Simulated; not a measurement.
# Pr2Pd2K2Be6, PBE: a self-consistent calculation at fixed positions

Program: an electronic-structure code (development build), plane waves with its own PAW datasets. The cell is a known structure type with other elements put in, then strained and with its atoms displaced. It was generated, and needn't be a real material.

## Input

Lengths are in Å, energies in eV and positions fractional. Keys for the starting density, mixing and convergence are left out.

```yaml
crystal:
  lattice:
    - [0.047127, 3.992606, -0.031495]
    - [6.732511, -1.917341, 0.02953]
    - [1.953042, 0.079737, -7.199993]
  atoms:
    - { symbol: Pr, position: [0.654259, 0.300867, 0.911961] }
    - { symbol: Pr, position: [0.380719, 0.710598, 0.085842] }
    - { symbol: Pd, position: [0.026318, 0.034418, 0.213618] }
    - { symbol: Pd, position: [0.997467, 0.991691, 0.783947] }
    - { symbol: K, position: [0.36146, 0.713177, 0.570224] }
    - { symbol: K, position: [0.648901, 0.29377, 0.44267] }
    - { symbol: Be, position: [0.859001, 0.64901, 0.868482] }
    - { symbol: Be, position: [0.172067, 0.33363, 0.131411] }
    - { symbol: Be, position: [0.498927, 0.975206, 0.802727] }
    - { symbol: Be, position: [0.511434, 0.014087, 0.193721] }
    - { symbol: Be, position: [0.129568, 0.306167, 0.711435] }
    - { symbol: Be, position: [0.842318, 0.705729, 0.266665] }
kpoints:
  mp_grid: { grid: [5, 3, 3], shift: [0.0, 0.0, 0.0] }
magnetization:
  spin_polarized: false
scf:
  occupations: { method: fermi_dirac }
  lower_state_search: "off"
hamiltonian:
  pseudopotentials: { kind: paw }
  xc: pbe
basis:
  ecutwfc: 420
```

## Result

- Free energy: -31434.0178 eV per cell, -2619.5015 eV per atom (its zero depends on the PAW datasets)
- Energy extrapolated to zero smearing: -31433.6295 eV per cell
- Valence electrons: 92
- k-points at the start of the run: 23
- Spin: not polarised

Electrons near each atom are the smooth valence density's integral over a sphere (radii in Å: Pr 1.40, Pd 1.40, K 1.40, Be 1.31). The spheres may overlap, only waves up to 11 Å⁻¹ are summed, and the values aren't ionic charges.

| Atom | Electrons |
|---|---|
| Pr 1 | 10.87 |
| Pr 2 | 10.89 |
| Pd 3 | 17.81 |
| Pd 4 | 17.76 |
| K 5 | 8.01 |
| K 6 | 8.00 |
| Be 7 | 2.14 |
| Be 8 | 2.49 |
| Be 9 | 2.97 |
| Be 10 | 2.96 |
| Be 11 | 2.28 |
| Be 12 | 2.21 |

Long-wave Fourier components of the smooth valence density, as its integral over the cell times exp(-iG·r), in electrons:

| h k l | d, Å | Re | Im |
|---|---|---|---|
| 0 0 1 | 7.203 | 14.5 | 0.75 |
| 0 1 0 | 6.523 | 22.9 | -2.30 |
| 0 1 1 | 5.614 | 6.31 | -0.26 |
| 0 1 -1 | 4.311 | 5.03 | 0.06 |
| 1 0 0 | 3.837 | 10.1 | -0.60 |
| 1 -1 0 | 3.797 | 11.6 | 1.04 |
| 0 0 2 | 3.602 | -12.4 | -1.19 |
| 0 1 2 | 3.569 | -11.7 | 0.65 |
| 1 0 1 | 3.523 | 0.70 | 0.66 |
| 1 -1 -1 | 3.446 | 2.54 | 1.48 |
| 0 2 1 | 3.312 | -2.72 | 0.24 |
| 1 -1 1 | 3.278 | 8.02 | -0.47 |
| 1 0 -1 | 3.265 | 7.83 | -0.54 |
| 0 2 0 | 3.262 | 3.22 | -2.65 |

This state isn't known to be the ground state.
